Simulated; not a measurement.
# Ni2CeSi2, a composed functional: a self-consistent calculation at fixed positions

Program: an electronic-structure code (development build), plane waves with its own PAW datasets. The cell is a known structure type with other elements put in, at an estimated volume. It was generated, and needn't be a real material.

## Input

Lengths are in Å, energies in eV and positions fractional. Keys for the starting density, mixing and convergence are left out.

```yaml
crystal:
  lattice:
    - [0.0, 4.02195, 0.0]
    - [4.02195, 0.0, 0.0]
    - [2.010975, 2.010975, -4.865048]
  atoms:
    - { symbol: Ni, position: [0.75, 0.25, 0.5] }
    - { symbol: Ni, position: [0.25, 0.75, 0.5] }
    - { symbol: Ce, position: [0.0, 0.0, 0.0] }
    - { symbol: Si, position: [0.39, 0.39, 0.22] }
    - { symbol: Si, position: [0.61, 0.61, 0.78] }
kpoints:
  mp_grid: { grid: [3, 3, 2], shift: [0, 0, 0] }
magnetization:
  spin_polarized: false
scf:
  occupations: { method: fermi_dirac }
hamiltonian:
  pseudopotentials: { kind: paw }
  xc:
    exchange: pbe
    correlation: pbe
    exx: [{ coeff: 0.201, omega: 1.077 }, { coeff: 0.126 }]
basis:
  ecutwfc: 420
```

## Result

The hybrid ran on the mesh above. Its free energy and density were then corrected to a 5×5×4 mesh, by adding the change that a PBE run showed between the two meshes.

- Free energy: -19529.7258 eV per cell, -3905.9452 eV per atom (its zero depends on the PAW datasets)
- Valence electrons: 56
- k-points at the start of the run: 8
- Spin: not polarised

Electrons near each atom are the smooth valence density's integral over a sphere (radii in Å: Ni 1.38, Ce 1.40, Si 1.40). The spheres may overlap, only waves up to 11 Å⁻¹ are summed, and the values aren't ionic charges.

| Atom | Electrons |
|---|---|
| Ni 1 | 17.74 |
| Ni 2 | 17.74 |
| Ce 3 | 9.30 |
| Si 4 | 3.77 |
| Si 5 | 3.77 |

Long-wave Fourier components of the smooth valence density, as its integral over the cell times exp(-iG·r), in electrons:

| h k l | d, Å | Re | Im |
|---|---|---|---|
| 0 0 1 | 4.865 | -23.1 | 0.00 |
| 0 1 0 | 3.717 | 3.39 | 0.00 |
| 0 1 1 | 3.717 | 3.39 | 0.00 |
| 1 0 0 | 3.717 | 3.39 | 0.00 |
| 1 0 1 | 3.717 | 3.39 | 0.00 |
| 1 1 1 | 2.844 | -20.8 | 0.00 |
| 1 -1 0 | 2.844 | -20.8 | 0.00 |
| 0 1 2 | 2.525 | 3.55 | 0.00 |
| 0 1 -1 | 2.525 | 3.54 | 0.00 |
| 1 0 2 | 2.525 | 3.55 | 0.00 |
| 1 0 -1 | 2.525 | 3.54 | 0.00 |
| 1 1 0 | 2.455 | 27.5 | 0.00 |
| 1 1 2 | 2.455 | 27.5 | 0.00 |
| 1 -1 1 | 2.455 | 27.5 | 0.00 |

This state isn't known to be the ground state.
